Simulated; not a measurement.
# Sm4Bi4, PBE: a self-consistent calculation at fixed positions

Program: an electronic-structure code (development build), plane waves with its own PAW datasets. The cell is strained, with displaced atoms. It was generated, and needn't be a real material.

## Input

Lengths are in Å, energies in eV and positions fractional. Keys for the starting density, mixing and convergence are left out.

```yaml
crystal:
  lattice:
    - [-3.166456, 3.189261, 6.399798]
    - [3.226587, -3.180117, 6.425291]
    - [3.163012, 3.151179, 0.017318]
  atoms:
    - { symbol: Sm, position: [0.000551, 0.000323, 0.032196] }
    - { symbol: Sm, position: [0.03643, 0.561655, 0.557863] }
    - { symbol: Sm, position: [0.47023, 0.032023, 0.55593] }
    - { symbol: Sm, position: [0.530234, 0.501251, 0.020417] }
    - { symbol: Bi, position: [0.217954, 0.257248, 0.038268] }
    - { symbol: Bi, position: [0.278907, 0.761939, 0.371321] }
    - { symbol: Bi, position: [0.72877, 0.240456, 0.553448] }
    - { symbol: Bi, position: [0.715591, 0.733048, 0.001403] }
kpoints:
  mp_grid: { grid: [3, 3, 4], shift: [0.5, 0.0, 0.5] }
magnetization:
  spin_polarized: true
scf:
  occupations: { method: fermi_dirac }
hamiltonian:
  pseudopotentials: { kind: paw }
  xc: pbe
basis:
  ecutwfc: 420
```

## Result

- Free energy: -82567.9531 eV per cell, -10320.9941 eV per atom (its zero depends on the PAW datasets)
- Energy extrapolated to zero smearing: -82567.4673 eV per cell
- Valence electrons: 124
- k-points at the start of the run: 18
- Spin: collinear
- Total spin moment of the cell: about -0.1 μB

Electrons near each atom are the smooth valence density's integral over a sphere (radii in Å: Sm 1.40, Bi 1.40). The spheres may overlap, only waves up to 11 Å⁻¹ are summed, and the values aren't ionic charges. The spin moments are the program's own, from other spheres that don't overlap.

| Atom | Electrons | Spin moment, μB |
|---|---|---|
| Sm 1 | 13.80 | -5.50 |
| Sm 2 | 13.74 | 5.56 |
| Sm 3 | 13.78 | -5.53 |
| Sm 4 | 13.92 | 5.42 |
| Bi 5 | 13.05 | 0.00 |
| Bi 6 | 13.17 | 0.00 |
| Bi 7 | 13.05 | 0.00 |
| Bi 8 | 13.09 | -0.02 |

Long-wave Fourier components of the smooth valence density, as its integral over the cell times exp(-iG·r), in electrons:

| h k l | d, Å | Re | Im |
|---|---|---|---|
| 0 1 0 | 7.400 | 0.53 | 2.47 |
| 1 0 0 | 7.361 | -4.29 | -3.12 |
| 1 1 0 | 6.412 | 2.41 | -1.60 |
| 1 -1 0 | 4.512 | 0.58 | -4.15 |
| 0 0 1 | 4.465 | 4.88 | -2.79 |
| 1 2 0 | 3.872 | 4.38 | -3.94 |
| 2 1 0 | 3.855 | -1.62 | 15.0 |
| 0 1 1 | 3.836 | 4.23 | 0.15 |
| 1 0 1 | 3.820 | -8.37 | 3.46 |
| 1 0 -1 | 3.815 | 13.3 | 4.13 |
| 0 1 -1 | 3.810 | -10.8 | 1.96 |
| 0 2 0 | 3.700 | -0.62 | -12.4 |
| 2 0 0 | 3.680 | 2.83 | -11.7 |
| 1 1 1 | 3.677 | -1.23 | -23.6 |

This state isn't known to be the ground state. An open f shell has many self-consistent states, and a run often ends in a higher one.
